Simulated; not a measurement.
# O8Rb4Li2V2, r2SCAN: a self-consistent calculation at fixed positions

Program: an electronic-structure code (development build), plane waves with its own PAW datasets. The cell is a slab in vacuum. It was generated, and needn't be a real material.

## Input

Lengths are in Å, energies in eV and positions fractional. Keys for the starting density, mixing and convergence are left out.

```yaml
crystal:
  lattice:
    - [8.112726, 0.0, 0.0]
    - [0.179415, 5.781553, 0.0]
    - [0.0, 0.0, 21.43465405]
  atoms:
    - { symbol: O, position: [0.726649, 0.269717, 0.4388552] }
    - { symbol: O, position: [0.232596, 0.241974, 0.55721077] }
    - { symbol: O, position: [0.718702, 0.736101, 0.44064511] }
    - { symbol: O, position: [0.229092, 0.770266, 0.55780186] }
    - { symbol: Rb, position: [0.05608, 0.503186, 0.41702047] }
    - { symbol: Rb, position: [0.556536, 0.999269, 0.57847711] }
    - { symbol: O, position: [0.413953, 0.499376, 0.4320694] }
    - { symbol: O, position: [0.919423, 0.001355, 0.56395721] }
    - { symbol: Li, position: [0.825382, 0.001088, 0.47051442] }
    - { symbol: Li, position: [0.340663, 0.505199, 0.52823302] }
    - { symbol: O, position: [0.592739, 0.504534, 0.54597856] }
    - { symbol: O, position: [0.079483, 0.004598, 0.44892112] }
    - { symbol: Rb, position: [0.407443, 0.00551, 0.3965541] }
    - { symbol: Rb, position: [0.919053, 0.51716, 0.6034459] }
    - { symbol: V, position: [0.61466, 0.510259, 0.46680289] }
    - { symbol: V, position: [0.11769, 0.000725, 0.53291935] }
kpoints:
  mp_grid: { grid: [3, 3, 1], shift: [0.0, 0.0, 0.0] }
magnetization:
  spin_polarized: false
scf:
  occupations: { method: fermi_dirac }
  lower_state_search: "off"
hamiltonian:
  pseudopotentials: { kind: paw }
  xc: r2scan
efield:
  axis: 3
  dipole_correction: true
basis:
  ecutwfc: 500
```

## Result

- Free energy: -23921.1793 eV per cell, -1495.0737 eV per atom (its zero depends on the PAW datasets)
- Energy extrapolated to zero smearing: -23921.1793 eV per cell
- Valence electrons: 116
- k-points at the start of the run: 5
- Spin: not polarised

Electrons near each atom are the smooth valence density's integral over a sphere (radii in Å: O 0.95, Rb 1.40, Li 1.40, V 1.40). The spheres may overlap, only waves up to 11 Å⁻¹ are summed, and the values aren't ionic charges.

| Atom | Electrons |
|---|---|
| O 1 | 5.70 |
| O 2 | 5.67 |
| O 3 | 5.75 |
| O 4 | 5.75 |
| Rb 5 | 7.46 |
| Rb 6 | 7.46 |
| O 7 | 5.66 |
| O 8 | 5.69 |
| Li 9 | 3.60 |
| Li 10 | 3.64 |
| O 11 | 5.73 |
| O 12 | 5.64 |
| Rb 13 | 7.46 |
| Rb 14 | 7.45 |
| V 15 | 14.68 |
| V 16 | 14.35 |

Long-wave Fourier components of the smooth valence density, as its integral over the cell times exp(-iG·r), in electrons:

| h k l | d, Å | Re | Im |
|---|---|---|---|
| 0 0 1 | 21.435 | -105 | -0.81 |
| 0 0 2 | 10.717 | 76.9 | 1.21 |
| 1 0 0 | 8.109 | -0.33 | -0.37 |
| 1 0 1 | 7.584 | 1.56 | 6.68 |
| 1 0 -1 | 7.584 | -0.70 | -6.18 |
| 0 0 3 | 7.145 | -40.0 | -0.95 |
| 1 0 2 | 6.466 | -4.79 | -10.3 |
| 1 0 -2 | 6.466 | 3.42 | 10.4 |
| 0 1 0 | 5.782 | -0.15 | 1.22 |
| 0 1 1 | 5.582 | -0.50 | 2.93 |
| 0 1 -1 | 5.582 | 0.57 | -5.13 |
| 1 0 3 | 5.361 | 10.4 | 10.5 |
| 1 0 -3 | 5.361 | -8.57 | -11.1 |
| 0 0 4 | 5.359 | 5.22 | 0.09 |

This state isn't known to be the ground state.
